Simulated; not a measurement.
# F2O2Br2Pb4, r2SCAN: a self-consistent calculation at fixed positions

Program: an electronic-structure code (development build), plane waves with its own PAW datasets. The cell is a known structure type with other elements put in, at an estimated volume. It was generated, and needn't be a real material.

## Input

Lengths are in Å, energies in eV and positions fractional. Keys for the starting density, mixing and convergence are left out.

```yaml
crystal:
  lattice:
    - [-5.915867, 0.0, 0.0]
    - [0.0, -5.88995, 0.0]
    - [0.0, 2.944975, 6.449027]
  atoms:
    - { symbol: F, position: [0.5, 0.25, 0.5] }
    - { symbol: F, position: [0.5, 0.75, 0.5] }
    - { symbol: O, position: [0.0, 0.25, 0.5] }
    - { symbol: O, position: [0.0, 0.75, 0.5] }
    - { symbol: Br, position: [0.7773, 0.25, 0.0] }
    - { symbol: Br, position: [0.2227, 0.75, 0.0] }
    - { symbol: Pb, position: [0.77954, 0.89651, 0.29302] }
    - { symbol: Pb, position: [0.22046, 0.39651, 0.29302] }
    - { symbol: Pb, position: [0.77954, 0.60349, 0.70698] }
    - { symbol: Pb, position: [0.22046, 0.10349, 0.70698] }
kpoints:
  mp_grid: { grid: [3, 4, 3], shift: [0.0, 0.0, 0.0] }
magnetization:
  spin_polarized: false
scf:
  occupations: { method: fermi_dirac }
  lower_state_search: "off"
hamiltonian:
  pseudopotentials: { kind: paw }
  xc: r2scan
basis:
  ecutwfc: 500
```

## Result

- Free energy: -56031.5166 eV per cell, -5603.1517 eV per atom (its zero depends on the PAW datasets)
- Energy extrapolated to zero smearing: -56031.5166 eV per cell
- Valence electrons: 96
- k-points at the start of the run: 14
- Spin: not polarised

Electrons near each atom are the smooth valence density's integral over a sphere (radii in Å: F 0.96, O 0.95, Br 1.40, Pb 1.40). The spheres may overlap, only waves up to 11 Å⁻¹ are summed, and the values aren't ionic charges.

| Atom | Electrons |
|---|---|
| F 1 | 6.69 |
| F 2 | 6.69 |
| O 3 | 5.62 |
| O 4 | 5.62 |
| Br 5 | 6.08 |
| Br 6 | 6.08 |
| Pb 7 | 11.79 |
| Pb 8 | 11.79 |
| Pb 9 | 11.79 |
| Pb 10 | 11.79 |

Long-wave Fourier components of the smooth valence density, as its integral over the cell times exp(-iG·r), in electrons:

| h k l | d, Å | Re | Im |
|---|---|---|---|
| 0 0 1 | 6.449 | -25.7 | 0.00 |
| 1 0 0 | 5.916 | 8.39 | 0.00 |
| 1 0 1 | 4.359 | 1.54 | 0.00 |
| 1 0 -1 | 4.359 | 1.54 | 0.00 |
| 1 1 0 | 3.971 | -13.9 | 0.00 |
| 1 1 -1 | 3.971 | -13.9 | 0.00 |
| 1 -1 0 | 3.971 | 13.9 | 0.00 |
| 1 -1 1 | 3.971 | 13.9 | 0.00 |
| 0 0 2 | 3.224 | -0.03 | 0.00 |
| 1 1 1 | 2.995 | 32.7 | 0.00 |
| 1 1 -2 | 2.995 | 32.7 | 0.00 |
| 1 -1 2 | 2.995 | -32.7 | 0.00 |
| 1 -1 -1 | 2.995 | -32.7 | 0.00 |
| 2 0 0 | 2.958 | -12.8 | 0.00 |

This state isn't known to be the ground state.
